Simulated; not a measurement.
# C4N8Hg4, a composed functional: a self-consistent calculation at fixed positions

Program: an electronic-structure code (development build), plane waves with its own PAW datasets. The cell is disordered. It was generated, and needn't be a real material.

## Input

Lengths are in Å, energies in eV and positions fractional. Keys for the starting density, mixing and convergence are left out.

```yaml
crystal:
  lattice:
    - [7.480426, 0.422536, -1.160313]
    - [-1.57515, 5.633741, 0.047024]
    - [0.826353, 0.371235, 6.153427]
  atoms:
    - { symbol: C, position: [0.965734, 0.587219, 0.966823] }
    - { symbol: C, position: [0.802462, 0.854187, 0.220694] }
    - { symbol: C, position: [0.828708, 0.148732, 0.952656] }
    - { symbol: C, position: [0.986364, 0.36049, 0.665929] }
    - { symbol: "N", position: [0.565297, 0.538189, 0.13144] }
    - { symbol: "N", position: [0.49628, 0.33897, 0.765621] }
    - { symbol: "N", position: [0.97508, 0.611923, 0.376812] }
    - { symbol: "N", position: [0.220267, 0.483251, 0.263688] }
    - { symbol: "N", position: [0.457136, 0.772242, 0.362618] }
    - { symbol: "N", position: [0.245314, 0.253429, 0.558927] }
    - { symbol: "N", position: [0.525211, 0.079313, 0.030228] }
    - { symbol: "N", position: [0.072956, 0.969184, 0.765939] }
    - { symbol: Hg, position: [0.324017, 0.697217, 0.83157] }
    - { symbol: Hg, position: [0.730145, 0.747166, 0.654568] }
    - { symbol: Hg, position: [0.181109, 0.007893, 0.188104] }
    - { symbol: Hg, position: [0.67465, 0.225748, 0.417759] }
kpoints:
  mp_grid: { grid: [3, 3, 3], shift: [0.5, 0.5, 0.0] }
magnetization:
  spin_polarized: false
scf:
  occupations: { method: fermi_dirac }
  lower_state_search: "off"
hamiltonian:
  pseudopotentials: { kind: paw }
  xc: { exchange: { rpw86: 0.54, b88: 0.46 }, correlation: pbe }
basis:
  ecutwfc: 420
```

## Result

- Free energy: -59559.3070 eV per cell, -3722.4567 eV per atom (its zero depends on the PAW datasets)
- Energy extrapolated to zero smearing: -59559.1203 eV per cell
- Valence electrons: 136
- k-points at the start of the run: 14
- Spin: not polarised

Electrons near each atom are the smooth valence density's integral over a sphere (radii in Å: C 1.06, N 1.02, Hg 1.40). The spheres may overlap, only waves up to 11 Å⁻¹ are summed, and the values aren't ionic charges.

| Atom | Electrons |
|---|---|
| C 1 | 2.92 |
| C 2 | 2.94 |
| C 3 | 2.93 |
| C 4 | 2.94 |
| N 5 | 4.11 |
| N 6 | 4.16 |
| N 7 | 4.18 |
| N 8 | 4.11 |
| N 9 | 4.15 |
| N 10 | 4.13 |
| N 11 | 4.17 |
| N 12 | 4.17 |
| Hg 13 | 18.29 |
| Hg 14 | 18.33 |
| Hg 15 | 18.29 |
| Hg 16 | 18.31 |

Long-wave Fourier components of the smooth valence density, as the integral over the cell of the density times exp(-iG·r), in electrons:

| h k l | d, Å | Re | Im |
|---|---|---|---|
| 1 0 0 | 7.407 | -9.45 | -0.25 |
| 0 0 1 | 6.217 | -6.77 | 1.57 |
| 0 1 0 | 5.713 | 7.28 | 13.2 |
| 1 -1 0 | 5.077 | -0.65 | -5.59 |
| 1 0 -1 | 4.788 | 7.41 | -19.4 |
| 1 0 1 | 4.736 | -2.80 | -29.9 |
| 0 1 1 | 4.264 | -15.2 | -3.72 |
| 0 1 -1 | 4.152 | 25.4 | 23.4 |
| 1 1 0 | 4.120 | 13.0 | -3.79 |
| 1 -1 -1 | 3.994 | 15.8 | -6.41 |
| 1 -1 1 | 3.873 | -18.3 | 6.63 |
| 2 0 0 | 3.703 | -27.1 | -14.6 |
| 2 -1 0 | 3.462 | 9.88 | -6.99 |
| 1 1 1 | 3.455 | 9.56 | -11.6 |

This state isn't known to be the ground state.
